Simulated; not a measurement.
# KGdS2, PBEsol with spin-orbit coupling: a self-consistent calculation at fixed positions

Program: an electronic-structure code (development build), plane waves with its own PAW datasets. The cell is a known structure type with other elements put in, at an estimated volume. It was generated, and needn't be a real material.

## Input

Lengths are in Å, energies in eV and positions fractional. Keys for the starting density, mixing and convergence are left out.

```yaml
crystal:
  lattice:
    - [4.04755, 0.0, 0.0]
    - [-2.023775, 3.505286, 0.0]
    - [-2.023775, 1.168429, 7.286448]
  atoms:
    - { symbol: K, position: [0.0, 0.0, 0.0] }
    - { symbol: Gd, position: [0.5, 0.5, 0.5], spin: 7, spin_axis: [0.51212, -0.78971, -0.33777] }
    - { symbol: S, position: [0.23463, 0.76537, 0.70389] }
    - { symbol: S, position: [0.76537, 0.23463, 0.29611] }
kpoints:
  mp_grid: { grid: [5, 5, 3], shift: [0.5, 0.5, 0.0] }
magnetization:
  noncollinear: true
  spin_orbit: true
scf:
  occupations: { method: fermi_dirac, width: 0.0163 }
hamiltonian:
  pseudopotentials: { kind: paw_fr }
  xc: pbesol
basis:
  ecutwfc: 420
```

## Result

- Free energy: -12531.4138 eV per cell, -3132.8534 eV per atom (its zero depends on the PAW datasets)
- Energy extrapolated to zero smearing: -12531.4138 eV per cell
- Valence electrons: 39
- k-points at the start of the run: 38
- Spin: spinor wavefunctions
- Total spin moment of the cell: about (1.3, -0.3, -6.8) μB

Electrons near each atom are the smooth valence density's integral over a sphere (radii in Å: K 1.40, Gd 1.40, S 1.32). The spheres may overlap, only waves up to 11 Å⁻¹ are summed, and the values aren't ionic charges. The spin moments are the program's own, under a smooth weight round each atom that overlaps its neighbours', so an atom can show some of a neighbour's spin and they needn't add up to the total.

| Atom | Electrons | Spin moment (x, y, z), μB |
|---|---|---|
| K 1 | 7.86 | 0.00, 0.00, 0.00 |
| Gd 2 | 15.69 | 1.27, -0.33, -6.46 |
| S 3 | 5.37 | 0.00, 0.00, -0.01 |
| S 4 | 5.37 | 0.00, 0.00, -0.01 |

Long-wave Fourier components of the smooth valence density, as its integral over the cell times exp(-iG·r), in electrons:

| h k l | d, Å | Re | Im |
|---|---|---|---|
| 0 0 1 | 7.286 | -11.1 | 0.00 |
| 0 0 2 | 3.643 | 11.9 | 0.00 |
| 0 1 0 | 3.461 | -5.23 | 0.00 |
| 1 0 0 | 3.461 | -5.23 | 0.00 |
| 1 -1 -1 | 3.461 | -5.23 | 0.00 |
| 0 1 1 | 3.338 | 10.6 | 0.00 |
| 1 0 -1 | 3.338 | 10.6 | 0.00 |
| 1 -1 0 | 3.338 | 10.6 | 0.00 |
| 0 1 -1 | 2.950 | 20.0 | 0.00 |
| 1 0 1 | 2.950 | 20.0 | 0.00 |
| 1 -1 -2 | 2.950 | 20.0 | 0.00 |
| 0 1 2 | 2.735 | -2.88 | 0.00 |
| 1 0 -2 | 2.735 | -2.88 | 0.00 |
| 1 -1 1 | 2.735 | -2.88 | 0.00 |

This state isn't known to be the ground state.
